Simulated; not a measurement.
# ErNi2Si2, PBE: a self-consistent calculation at fixed positions

Program: an electronic-structure code (development build), plane waves with its own PAW datasets. The cell is a known structure type with other elements put in, at an estimated volume. It was generated, and needn't be a real material.

## Input

Lengths are in Å, energies in eV and positions fractional. Keys for the starting density, mixing and convergence are left out.

```yaml
crystal:
  lattice:
    - [0.0, 3.983016, 0.0]
    - [3.983016, 0.0, 0.0]
    - [1.991508, 1.991508, -4.751618]
  atoms:
    - { symbol: Er, position: [0.0, 0.0, 0.0], spin: 3, spin_axis: [0.36055, 0.36055, -0.86024] }
    - { symbol: Ni, position: [0.75, 0.25, 0.5], spin: -2, spin_axis: [0.36055, 0.36055, -0.86024] }
    - { symbol: Ni, position: [0.25, 0.75, 0.5], spin: 2, spin_axis: [0.36055, 0.36055, -0.86024] }
    - { symbol: Si, position: [0.375, 0.375, 0.25] }
    - { symbol: Si, position: [0.625, 0.625, 0.75] }
kpoints:
  mp_grid: { grid: [5, 5, 4], shift: [0.0, 0.0, 0.5] }
magnetization:
  noncollinear: true
  spin_orbit: false
scf:
  occupations: { method: fermi_dirac }
hamiltonian:
  pseudopotentials: { kind: paw }
  xc: pbe
basis:
  ecutwfc: 420
```

## Result

- Free energy: -25042.3085 eV per cell, -5008.4617 eV per atom (its zero depends on the PAW datasets)
- Energy extrapolated to zero smearing: -25042.2090 eV per cell
- Valence electrons: 66
- k-points at the start of the run: 30
- Spin: spinor wavefunctions
- Total spin moment of the cell: about (1.0, 1.0, -2.3) μB

Electrons near each atom are the smooth valence density's integral over a sphere (radii in Å: Er 1.40, Ni 1.38, Si 1.40). The spheres may overlap, only waves up to 11 Å⁻¹ are summed, and the values aren't ionic charges. The spin moments are the program's own, under a smooth weight round each atom that overlaps its neighbours', so an atom can show some of a neighbour's spin and they needn't add up to the total.

| Atom | Electrons | Spin moment (x, y, z), μB |
|---|---|---|
| Er 1 | 19.96 | 0.92, 0.92, -2.19 |
| Ni 2 | 17.94 | 0.00, 0.00, -0.01 |
| Ni 3 | 17.94 | 0.00, 0.00, -0.01 |
| Si 4 | 3.73 | 0.00, 0.00, 0.00 |
| Si 5 | 3.73 | 0.00, 0.00, 0.00 |

Long-wave Fourier components of the smooth valence density, as its integral over the cell times exp(-iG·r), in electrons:

| h k l | d, Å | Re | Im |
|---|---|---|---|
| 0 0 1 | 4.752 | -13.8 | 0.00 |
| 0 1 0 | 3.673 | 13.8 | 0.00 |
| 0 1 1 | 3.673 | 13.8 | 0.00 |
| 1 0 0 | 3.673 | 13.8 | 0.00 |
| 1 0 1 | 3.673 | 13.8 | 0.00 |
| 1 1 1 | 2.816 | -10.8 | 0.00 |
| 1 -1 0 | 2.816 | -10.8 | 0.00 |
| 0 1 2 | 2.479 | 13.3 | 0.00 |
| 0 1 -1 | 2.479 | 13.3 | 0.00 |
| 1 0 2 | 2.479 | 13.3 | 0.00 |
| 1 0 -1 | 2.479 | 13.3 | 0.00 |
| 1 1 0 | 2.423 | 36.4 | 0.00 |
| 1 1 2 | 2.423 | 36.4 | 0.00 |
| 1 -1 1 | 2.423 | 36.4 | 0.00 |

This state isn't known to be the ground state. An open f shell has many self-consistent states, and a run often ends in a higher one.
